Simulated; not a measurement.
# Mg6IrNi, PBE: a self-consistent calculation at fixed positions

Program: an electronic-structure code (development build), plane waves with its own PAW datasets. The cell is a crystal's, with a point defect. It was generated, and needn't be a real material.

## Input

Lengths are in Å, energies in eV and positions fractional. Keys for the starting density, mixing and convergence are left out.

```yaml
crystal:
  lattice:
    - [4.5561, -0.045841, 0.087488]
    - [-2.31775, 3.952868, 0.005197]
    - [0.158263, 0.102228, 8.047454]
  atoms:
    - { symbol: Mg, position: [0.297764, 0.66348, 0.581145] }
    - { symbol: Mg, position: [0.665954, 0.388912, 0.05007] }
    - { symbol: Mg, position: [0.290378, 0.639648, 0.928916] }
    - { symbol: Mg, position: [0.689105, 0.330798, 0.444666] }
    - { symbol: Mg, position: [0.983914, 0.003917, 0.277315] }
    - { symbol: Mg, position: [0.010669, 0.994513, 0.755897] }
    - { symbol: Ir, position: [0.34706, 0.701457, 0.268254] }
    - { symbol: Ni, position: [0.710882, 0.346628, 0.772959] }
kpoints:
  mp_grid: { grid: [5, 5, 3], shift: [0.0, 0.5, 0.5] }
magnetization:
  spin_polarized: false
scf:
  occupations: { method: gaussian, width: 0.225 }
  lower_state_search: "off"
hamiltonian:
  pseudopotentials: { kind: paw }
  xc: pbe
basis:
  ecutwfc: 420
```

## Result

- Free energy: -29318.3384 eV per cell, -3664.7923 eV per atom (its zero depends on the PAW datasets)
- Energy extrapolated to zero smearing: -29318.2943 eV per cell
- Valence electrons: 95
- k-points at the start of the run: 38
- Spin: not polarised

Electrons near each atom are the smooth valence density's integral over a sphere (radii in Å: Mg 1.40, Ir 1.40, Ni 1.38). The spheres may overlap, only waves up to 11 Å⁻¹ are summed, and the values aren't ionic charges.

| Atom | Electrons |
|---|---|
| Mg 1 | 9.21 |
| Mg 2 | 9.16 |
| Mg 3 | 9.15 |
| Mg 4 | 9.09 |
| Mg 5 | 9.22 |
| Mg 6 | 9.10 |
| Ir 7 | 16.01 |
| Ni 8 | 17.68 |

Long-wave Fourier components of the smooth valence density, as its integral over the cell times exp(-iG·r), in electrons:

| h k l | d, Å | Re | Im |
|---|---|---|---|
| 0 0 1 | 8.041 | -0.20 | 4.08 |
| 0 0 2 | 4.021 | -20.7 | 10.5 |
| 1 -1 0 | 3.975 | -18.3 | -3.00 |
| 0 1 0 | 3.928 | -15.7 | 0.33 |
| 1 0 0 | 3.904 | -6.28 | 3.82 |
| 1 -1 1 | 3.594 | 14.3 | -8.66 |
| 1 0 1 | 3.578 | -12.6 | 5.83 |
| 0 1 1 | 3.566 | 8.13 | -7.55 |
| 1 -1 -1 | 3.534 | -9.86 | 1.01 |
| 0 1 -1 | 3.494 | -17.7 | 3.97 |
| 1 0 -1 | 3.450 | 9.39 | -1.05 |
| 1 0 2 | 2.868 | -15.2 | -1.42 |
| 1 -1 2 | 2.857 | -8.30 | -3.57 |
| 0 1 2 | 2.847 | -11.7 | 0.39 |

This state isn't known to be the ground state.
